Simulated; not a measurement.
# H8B2K4, a composed functional: a self-consistent calculation at fixed positions

Program: an electronic-structure code (development build), plane waves with its own PAW datasets. The cell is a known structure type with other elements put in, then strained and with its atoms displaced. It was generated, and needn't be a real material.

## Input

Lengths are in Å, energies in eV and positions fractional. Keys for the starting density, mixing and convergence are left out.

```yaml
crystal:
  lattice:
    - [4.123676, 4.843509, -0.026248]
    - [4.006801, -4.746169, 0.06154]
    - [-0.024301, 0.050344, -5.51749]
  atoms:
    - { symbol: H, position: [0.294511, 0.724326, 0.531623] }
    - { symbol: H, position: [0.731212, 0.275348, 0.013283] }
    - { symbol: H, position: [0.760604, 0.291069, 0.465104] }
    - { symbol: H, position: [0.263536, 0.724362, 0.997727] }
    - { symbol: B, position: [0.139311, 0.840969, 0.728783] }
    - { symbol: B, position: [0.877206, 0.117423, 0.263925] }
    - { symbol: H, position: [0.842832, 0.648708, 0.750482] }
    - { symbol: H, position: [0.093756, 0.317141, 0.271806] }
    - { symbol: H, position: [0.650371, 0.910741, 0.296242] }
    - { symbol: H, position: [0.349644, 0.127204, 0.731017] }
    - { symbol: K, position: [0.653247, 0.946804, 0.724207] }
    - { symbol: K, position: [0.366287, 0.059509, 0.245308] }
    - { symbol: K, position: [0.902516, 0.657173, 0.237908] }
    - { symbol: K, position: [0.0732, 0.300897, 0.75508] }
kpoints:
  mp_grid: { grid: [3, 3, 3], shift: [0.5, 0.0, 0.5] }
magnetization:
  spin_polarized: false
scf:
  occupations: { method: fermi_dirac, width: 0.1213 }
  lower_state_search: "off"
hamiltonian:
  pseudopotentials: { kind: paw }
  xc: { exchange: { b88: 0.73, rpbe: 0.27 }, correlation: pbe }
basis:
  ecutwfc: 420
```

## Result

- Free energy: -6601.8557 eV per cell, -471.5611 eV per atom (its zero depends on the PAW datasets)
- Energy extrapolated to zero smearing: -6601.7801 eV per cell
- Valence electrons: 50
- k-points at the start of the run: 14
- Spin: not polarised

Electrons near each atom are the smooth valence density's integral over a sphere (radii in Å: H 0.66, B 1.15, K 1.40). The spheres may overlap, only waves up to 11 Å⁻¹ are summed, and the values aren't ionic charges.

| Atom | Electrons |
|---|---|
| H 1 | 0.59 |
| H 2 | 0.57 |
| H 3 | 0.59 |
| H 4 | 0.57 |
| B 5 | 2.12 |
| B 6 | 2.20 |
| H 7 | 0.57 |
| H 8 | 0.59 |
| H 9 | 0.61 |
| H 10 | 0.60 |
| K 11 | 7.92 |
| K 12 | 7.91 |
| K 13 | 7.89 |
| K 14 | 7.91 |

Long-wave Fourier components of the smooth valence density, as its integral over the cell times exp(-iG·r), in electrons:

| h k l | d, Å | Re | Im |
|---|---|---|---|
| 1 0 0 | 6.275 | 6.86 | 1.75 |
| 0 1 0 | 6.127 | 10.7 | -1.03 |
| 0 0 1 | 5.517 | -1.14 | -0.01 |
| 1 -1 0 | 4.793 | -6.50 | 0.33 |
| 1 0 1 | 4.154 | 0.86 | -0.12 |
| 0 1 -1 | 4.138 | -4.84 | -1.15 |
| 1 0 -1 | 4.133 | 0.88 | -1.50 |
| 1 1 0 | 4.064 | -17.1 | -1.66 |
| 0 1 1 | 4.062 | 1.69 | 0.62 |
| 1 -1 1 | 3.652 | -16.3 | -0.72 |
| 1 -1 -1 | 3.586 | 16.5 | -2.71 |
| 1 1 -1 | 3.286 | 0.10 | -1.67 |
| 1 1 1 | 3.258 | 0.38 | 1.15 |
| 2 0 0 | 3.138 | -0.92 | 1.59 |

This state isn't known to be the ground state.
